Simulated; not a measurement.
# Pd2CeGa3, r2SCAN: a self-consistent calculation at fixed positions

Program: an electronic-structure code (development build), plane waves with its own PAW datasets. The cell matches entry 1527129 of the Crystallography Open Database, at 1.000 times its volume per atom.

## Input

Lengths are in Å, energies in eV and positions fractional. Keys for the starting density, mixing and convergence are left out.

```yaml
crystal:
  lattice:
    - [5.395664, 0.0, 0.0]
    - [-2.697832, 4.672786, 0.0]
    - [0.0, 0.0, 4.253141]
  atoms:
    - { symbol: Pd, position: [0.3333, 0.6667, 0.0] }
    - { symbol: Pd, position: [0.6666, 0.3333, 0.0] }
    - { symbol: Ce, position: [0.0, 0.0, 0.0] }
    - { symbol: Ga, position: [0.5, 0.0, 0.5] }
    - { symbol: Ga, position: [0.5, 0.5, 0.5] }
    - { symbol: Ga, position: [0.0, 0.5, 0.5] }
kpoints:
  mp_grid: { grid: [4, 4, 4], shift: [0.0, 0.0, 0.0] }
magnetization:
  spin_polarized: false
scf:
  occupations: { method: fermi_dirac, width: 0.033 }
  lower_state_search: standard
hamiltonian:
  pseudopotentials: { kind: paw }
  xc: r2scan
basis:
  ecutwfc: 500
```

## Result

- Free energy: -31936.3941 eV per cell, -5322.7323 eV per atom (its zero depends on the PAW datasets)
- Energy extrapolated to zero smearing: -31936.3831 eV per cell
- Valence electrons: 87
- k-points at the start of the run: 21
- Spin: not polarised

Electrons near each atom are the smooth valence density's integral over a sphere (radii in Å: Pd 1.40, Ce 1.40, Ga 1.40). The spheres may overlap, only waves up to 11 Å⁻¹ are summed, and the values aren't ionic charges.

| Atom | Electrons |
|---|---|
| Pd 1 | 17.49 |
| Pd 2 | 17.49 |
| Ce 3 | 9.15 |
| Ga 4 | 12.22 |
| Ga 5 | 12.22 |
| Ga 6 | 12.22 |

Long-wave Fourier components of the smooth valence density, as its integral over the cell times exp(-iG·r), in electrons:

| h k l | d, Å | Re | Im |
|---|---|---|---|
| 0 1 0 | 4.673 | -18.1 | 0.00 |
| 1 0 0 | 4.673 | -18.1 | 0.00 |
| 1 -1 0 | 4.673 | -18.1 | 0.00 |
| 0 0 1 | 4.253 | 4.02 | 0.00 |
| 0 1 1 | 3.145 | 2.05 | 0.00 |
| 0 1 -1 | 3.145 | 2.05 | 0.00 |
| 1 0 1 | 3.145 | 2.04 | 0.00 |
| 1 0 -1 | 3.145 | 2.04 | 0.00 |
| 1 -1 1 | 3.145 | 2.04 | 0.00 |
| 1 -1 -1 | 3.145 | 2.04 | 0.00 |
| 1 1 0 | 2.698 | 16.3 | 0.01 |
| 1 -2 0 | 2.698 | 16.3 | 0.01 |
| 2 -1 0 | 2.698 | 16.3 | 0.01 |
| 0 2 0 | 2.336 | 16.7 | 0.00 |

This state isn't known to be the ground state.
